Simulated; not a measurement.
# KSr3Co, a composed functional: a self-consistent calculation at fixed positions

Program: an electronic-structure code (development build), plane waves with its own PAW datasets. The cell is a known structure type with other elements put in, at an estimated volume. It was generated, and needn't be a real material.

## Input

Lengths are in Å, energies in eV and positions fractional. Keys for the starting density, mixing and convergence are left out.

```yaml
crystal:
  lattice:
    - [4.978347, 0.0, 0.0]
    - [0.0, 4.978347, 0.0]
    - [0.0, 0.0, 4.978347]
  atoms:
    - { symbol: K, position: [0.0, 0.0, 0.0] }
    - { symbol: Sr, position: [0.0, 0.5, 0.5] }
    - { symbol: Sr, position: [0.5, 0.0, 0.5] }
    - { symbol: Sr, position: [0.5, 0.5, 0.0] }
    - { symbol: Co, position: [0.5, 0.5, 0.5] }
kpoints:
  mp_grid: { grid: [4, 4, 4], shift: [0.5, 0.5, 0.5] }
magnetization:
  spin_polarized: false
scf:
  occupations: { method: fermi_dirac }
  lower_state_search: "off"
hamiltonian:
  pseudopotentials: { kind: paw }
  xc: { exchange: { rpw86: 0.27, pbe: 0.73 }, correlation: pbe }
basis:
  ecutwfc: 420
```

## Result

- Free energy: -17333.1345 eV per cell, -3466.6269 eV per atom (its zero depends on the PAW datasets)
- Energy extrapolated to zero smearing: -17333.0694 eV per cell
- Valence electrons: 56
- k-points at the start of the run: 4
- Spin: not polarised

Electrons near each atom are the smooth valence density's integral over a sphere (radii in Å: K 1.40, Sr 1.40, Co 1.39). The spheres may overlap, only waves up to 11 Å⁻¹ are summed, and the values aren't ionic charges.

| Atom | Electrons |
|---|---|
| K 1 | 8.00 |
| Sr 2 | 8.40 |
| Sr 3 | 8.40 |
| Sr 4 | 8.40 |
| Co 5 | 17.21 |

Long-wave Fourier components of the smooth valence density, as its integral over the cell times exp(-iG·r), in electrons:

| h k l | d, Å | Re | Im |
|---|---|---|---|
| 0 0 1 | 4.978 | -15.6 | 0.00 |
| 0 1 0 | 4.978 | -15.6 | 0.00 |
| 1 0 0 | 4.978 | -15.6 | 0.00 |
| 0 1 1 | 3.520 | 13.9 | 0.00 |
| 0 1 -1 | 3.520 | 13.9 | 0.00 |
| 1 0 1 | 3.520 | 13.9 | 0.00 |
| 1 0 -1 | 3.520 | 13.9 | 0.00 |
| 1 1 0 | 3.520 | 13.9 | 0.00 |
| 1 -1 0 | 3.520 | 13.9 | 0.00 |
| 1 1 1 | 2.874 | 5.48 | 0.00 |
| 1 1 -1 | 2.874 | 5.48 | 0.00 |
| 1 -1 1 | 2.874 | 5.48 | 0.00 |
| 1 -1 -1 | 2.874 | 5.48 | 0.00 |
| 0 0 2 | 2.489 | 26.3 | 0.00 |

This state isn't known to be the ground state.
